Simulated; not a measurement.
# Ga3Na, RPBE: a self-consistent calculation at fixed positions

Program: an electronic-structure code (development build), plane waves with its own PAW datasets. The cell is a crystal's, with a point defect. It was generated, and needn't be a real material.

## Input

Lengths are in Å, energies in eV and positions fractional. Keys for the starting density, mixing and convergence are left out.

```yaml
crystal:
  lattice:
    - [-0.063729, 4.346299, -0.057447]
    - [4.254838, -0.063729, 0.10548]
    - [1.955806, 2.217395, -5.367329]
  atoms:
    - { symbol: Ga, position: [0.374245, 0.423287, 0.224647] }
    - { symbol: Ga, position: [0.578157, 0.592486, 0.777256] }
    - { symbol: Na, position: [0.957012, 0.001812, 0.034071] }
    - { symbol: Ga, position: [0.307764, 0.775873, 0.492136] }
kpoints:
  mp_grid: { grid: [5, 5, 4], shift: [0.0, 0.0, 0.0] }
magnetization:
  spin_polarized: false
scf:
  occupations: { method: fermi_dirac }
  lower_state_search: "off"
hamiltonian:
  pseudopotentials: { kind: paw }
  xc: rpbe
basis:
  ecutwfc: 420
```

## Result

- Free energy: -12854.5853 eV per cell, -3213.6463 eV per atom (its zero depends on the PAW datasets)
- Energy extrapolated to zero smearing: -12854.5502 eV per cell
- Valence electrons: 48
- k-points at the start of the run: 51
- Spin: not polarised

Electrons near each atom are the smooth valence density's integral over a sphere (radii in Å: Ga 1.40, Na 1.40). The spheres may overlap, only waves up to 11 Å⁻¹ are summed, and the values aren't ionic charges.

| Atom | Electrons |
|---|---|
| Ga 1 | 11.99 |
| Ga 2 | 11.93 |
| Na 3 | 8.24 |
| Ga 4 | 11.98 |

Long-wave Fourier components of the smooth valence density, as its integral over the cell times exp(-iG·r), in electrons:

| h k l | d, Å | Re | Im |
|---|---|---|---|
| 0 0 1 | 5.385 | 0.08 | -2.28 |
| 1 0 1 | 4.066 | -4.33 | 8.22 |
| 0 1 0 | 4.022 | -8.89 | 11.1 |
| 1 0 0 | 3.992 | -13.1 | -10.2 |
| 0 1 1 | 3.887 | -7.22 | -11.1 |
| 1 -1 0 | 3.082 | 15.3 | 7.33 |
| 1 1 1 | 2.995 | 16.1 | 6.11 |
| 0 1 -1 | 2.813 | 10.7 | -7.42 |
| 1 0 2 | 2.804 | 13.8 | -7.95 |
| 1 -1 1 | 2.740 | 19.4 | 0.01 |
| 1 0 -1 | 2.732 | 16.8 | 11.9 |
| 0 0 2 | 2.692 | -1.69 | -1.61 |
| 0 1 2 | 2.677 | 17.2 | 4.95 |
| 1 1 0 | 2.637 | 19.8 | -1.97 |

This state isn't known to be the ground state.
